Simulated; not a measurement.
# CaMg2Sb2, LDA: a self-consistent calculation at fixed positions

Program: an electronic-structure code (development build), plane waves with its own PAW datasets. The cell is strained, with displaced atoms. It was generated, and needn't be a real material.

## Input

Lengths are in Å, energies in eV and positions fractional. Keys for the starting density, mixing and convergence are left out.

```yaml
crystal:
  lattice:
    - [4.574675, 0.066939, 0.102449]
    - [-2.229367, 3.917644, 0.064093]
    - [0.166645, 0.216595, 7.660781]
  atoms:
    - { symbol: Ca, position: [0.009033, 0.032804, 0.018562] }
    - { symbol: Mg, position: [0.284431, 0.614293, 0.640619] }
    - { symbol: Mg, position: [0.692291, 0.31046, 0.329827] }
    - { symbol: Sb, position: [0.294648, 0.614584, 0.193267] }
    - { symbol: Sb, position: [0.554888, 0.288718, 0.801211] }
kpoints:
  mp_grid: { grid: [5, 5, 3], shift: [0.5, 0.5, 0.0] }
magnetization:
  spin_polarized: false
scf:
  occupations: { method: fermi_dirac, width: 0.0149 }
  lower_state_search: "off"
hamiltonian:
  pseudopotentials: { kind: paw }
  xc: lda
basis:
  ecutwfc: 420
```

## Result

- Free energy: -18249.4636 eV per cell, -3649.8927 eV per atom (its zero depends on the PAW datasets)
- Energy extrapolated to zero smearing: -18249.4636 eV per cell
- Valence electrons: 60
- k-points at the start of the run: 38
- Spin: not polarised

Electrons near each atom are the smooth valence density's integral over a sphere (radii in Å: Ca 1.40, Mg 1.40, Sb 1.40). The spheres may overlap, only waves up to 11 Å⁻¹ are summed, and the values aren't ionic charges.

| Atom | Electrons |
|---|---|
| Ca 1 | 8.68 |
| Mg 2 | 8.83 |
| Mg 3 | 8.90 |
| Sb 4 | 13.37 |
| Sb 5 | 13.31 |

Long-wave Fourier components of the smooth valence density, as the integral over the cell of the density times exp(-iG·r), in electrons:

| h k l | d, Å | Re | Im |
|---|---|---|---|
| 0 0 1 | 7.646 | 7.64 | -1.78 |
| 1 0 0 | 4.003 | -11.0 | -7.62 |
| 0 1 0 | 3.945 | -13.0 | -6.95 |
| 1 -1 0 | 3.908 | -8.49 | 1.59 |
| 0 0 2 | 3.823 | -15.9 | -3.22 |
| 1 0 1 | 3.647 | 4.03 | -7.71 |
| 0 1 1 | 3.590 | 13.3 | 0.32 |
| 1 -1 1 | 3.492 | 17.9 | 3.63 |
| 1 -1 -1 | 3.468 | 0.74 | -5.18 |
| 1 0 -1 | 3.453 | 4.98 | 4.61 |
| 0 1 -1 | 3.428 | 2.36 | -3.95 |
| 1 0 2 | 2.861 | -4.07 | -3.66 |
| 0 1 2 | 2.826 | 32.1 | 8.49 |
| 1 -1 2 | 2.745 | 31.3 | 2.48 |

This state isn't known to be the ground state.
